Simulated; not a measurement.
# P, r2SCAN: a self-consistent calculation at fixed positions

Program: an electronic-structure code (development build), plane waves with its own PAW datasets. The system is an isolated atom, molecule or cluster in a periodic box.

## Input

Lengths are in Å, energies in eV and positions fractional. Keys for the starting density, mixing and convergence are left out.

```yaml
crystal:
  lattice:
    - [8.949276, 0.0, 0.0]
    - [0.0, 9.190301, 0.0]
    - [0.0, 0.0, 10.310303]
  atoms:
    - { symbol: P, position: [0.60438, 0.432472, 0.418936] }
kpoints:
  mp_grid: { grid: [1, 1, 1], shift: [0.0, 0.0, 0.0] }
magnetization:
  spin_polarized: false
scf:
  occupations: { method: fermi_dirac }
  lower_state_search: "off"
hamiltonian:
  pseudopotentials: { kind: paw }
  xc: r2scan
basis:
  ecutwfc: 500
```

## Result

- Free energy: -753.7195 eV per cell, -753.7195 eV per atom (its zero depends on the PAW datasets)
- Energy extrapolated to zero smearing: -753.5115 eV per cell
- Valence electrons: 5
- k-points at the start of the run: 1
- Spin: not polarised

Electrons near each atom are the smooth valence density's integral over a sphere (radii in Å: P 1.39). The spheres may overlap, only waves up to 11 Å⁻¹ are summed, and the values aren't ionic charges.

| Atom | Electrons |
|---|---|
| P 1 | 3.68 |

Long-wave Fourier components of the smooth valence density, as its integral over the cell times exp(-iG·r), in electrons:

| h k l | d, Å | Re | Im |
|---|---|---|---|
| 0 0 1 | 10.310 | -3.95 | -2.21 |
| 0 1 0 | 9.190 | -4.03 | -1.82 |
| 1 0 0 | 8.949 | -3.48 | 2.68 |
| 0 1 1 | 6.861 | 2.38 | 3.22 |
| 0 1 -1 | 6.861 | 3.99 | -0.34 |
| 1 0 1 | 6.758 | 3.94 | -0.58 |
| 1 0 -1 | 6.758 | 1.57 | -3.66 |
| 1 1 0 | 6.412 | 3.78 | -0.89 |
| 1 -1 0 | 6.412 | 1.83 | -3.43 |
| 1 1 1 | 5.445 | -3.40 | -0.97 |
| 1 1 -1 | 5.445 | -2.60 | 2.38 |
| 1 -1 1 | 5.445 | -2.97 | 1.91 |
| 1 -1 -1 | 5.445 | 0.07 | 3.53 |
| 0 0 2 | 5.155 | 1.78 | 2.89 |

This state isn't known to be the ground state.
